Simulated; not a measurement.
# Be4Ca4N4, r2SCAN: a self-consistent calculation at fixed positions

Program: an electronic-structure code (development build), plane waves with its own PAW datasets. The cell is a known structure type with other elements put in, at an estimated volume. It was generated, and needn't be a real material.

## Input

Lengths are in Å, energies in eV and positions fractional. Keys for the starting density, mixing and convergence are left out.

```yaml
crystal:
  lattice:
    - [5.148347, 0.0, 0.0]
    - [0.0, 5.397826, 0.0]
    - [1.380698, 0.0, 5.400797]
  atoms:
    - { symbol: Be, position: [0.68802, 0.39152, 0.392] }
    - { symbol: Be, position: [0.81198, 0.89152, 0.108] }
    - { symbol: Be, position: [0.31198, 0.60848, 0.608] }
    - { symbol: Be, position: [0.18802, 0.10848, 0.892] }
    - { symbol: Ca, position: [0.23485, 0.54156, 0.08928] }
    - { symbol: Ca, position: [0.26515, 0.04156, 0.41072] }
    - { symbol: Ca, position: [0.76515, 0.45844, 0.91072] }
    - { symbol: Ca, position: [0.73485, 0.95844, 0.58928] }
    - { symbol: "N", position: [0.95138, 0.19521, 0.1993] }
    - { symbol: "N", position: [0.54862, 0.69521, 0.3007] }
    - { symbol: "N", position: [0.04862, 0.80479, 0.8007] }
    - { symbol: "N", position: [0.45138, 0.30479, 0.6993] }
kpoints:
  mp_grid: { grid: [4, 4, 4], shift: [0.0, 0.5, 0.5] }
magnetization:
  spin_polarized: false
scf:
  occupations: { method: methfessel_paxton, width: 0.1563 }
  lower_state_search: "off"
hamiltonian:
  pseudopotentials: { kind: paw }
  xc: r2scan
basis:
  ecutwfc: 500
```

## Result

- Free energy: -9204.3765 eV per cell, -767.0314 eV per atom (its zero depends on the PAW datasets)
- Energy extrapolated to zero smearing: -9204.3763 eV per cell
- Valence electrons: 68
- k-points at the start of the run: 16
- Spin: not polarised

Electrons near each atom are the smooth valence density's integral over a sphere (radii in Å: Be 1.31, Ca 1.40, N 1.02). The spheres may overlap, only waves up to 11 Å⁻¹ are summed, and the values aren't ionic charges.

| Atom | Electrons |
|---|---|
| Be 1 | 2.39 |
| Be 2 | 2.39 |
| Be 3 | 2.39 |
| Be 4 | 2.39 |
| Ca 5 | 8.80 |
| Ca 6 | 8.80 |
| Ca 7 | 8.80 |
| Ca 8 | 8.80 |
| N 9 | 4.91 |
| N 10 | 4.91 |
| N 11 | 4.91 |
| N 12 | 4.91 |

Long-wave Fourier components of the smooth valence density, as its integral over the cell times exp(-iG·r), in electrons:

| h k l | d, Å | Re | Im |
|---|---|---|---|
| 1 0 1 | 4.222 | 0.47 | 0.00 |
| 0 1 1 | 3.818 | -18.1 | 0.00 |
| 0 1 -1 | 3.818 | -18.1 | 0.00 |
| 1 1 0 | 3.663 | 3.56 | 0.00 |
| 1 -1 0 | 3.663 | 3.56 | 0.00 |
| 1 1 1 | 3.326 | -6.71 | 0.00 |
| 1 -1 1 | 3.326 | 6.71 | 0.00 |
| 1 0 -1 | 3.281 | 14.0 | 0.00 |
| 1 1 -1 | 2.804 | 15.9 | 0.00 |
| 1 -1 -1 | 2.804 | -15.9 | 0.00 |
| 0 0 2 | 2.700 | -0.84 | 0.00 |
| 0 2 0 | 2.699 | 8.27 | 0.00 |
| 2 0 0 | 2.494 | -9.70 | 0.00 |
| 0 1 2 | 2.415 | -1.58 | 0.00 |

This state isn't known to be the ground state.
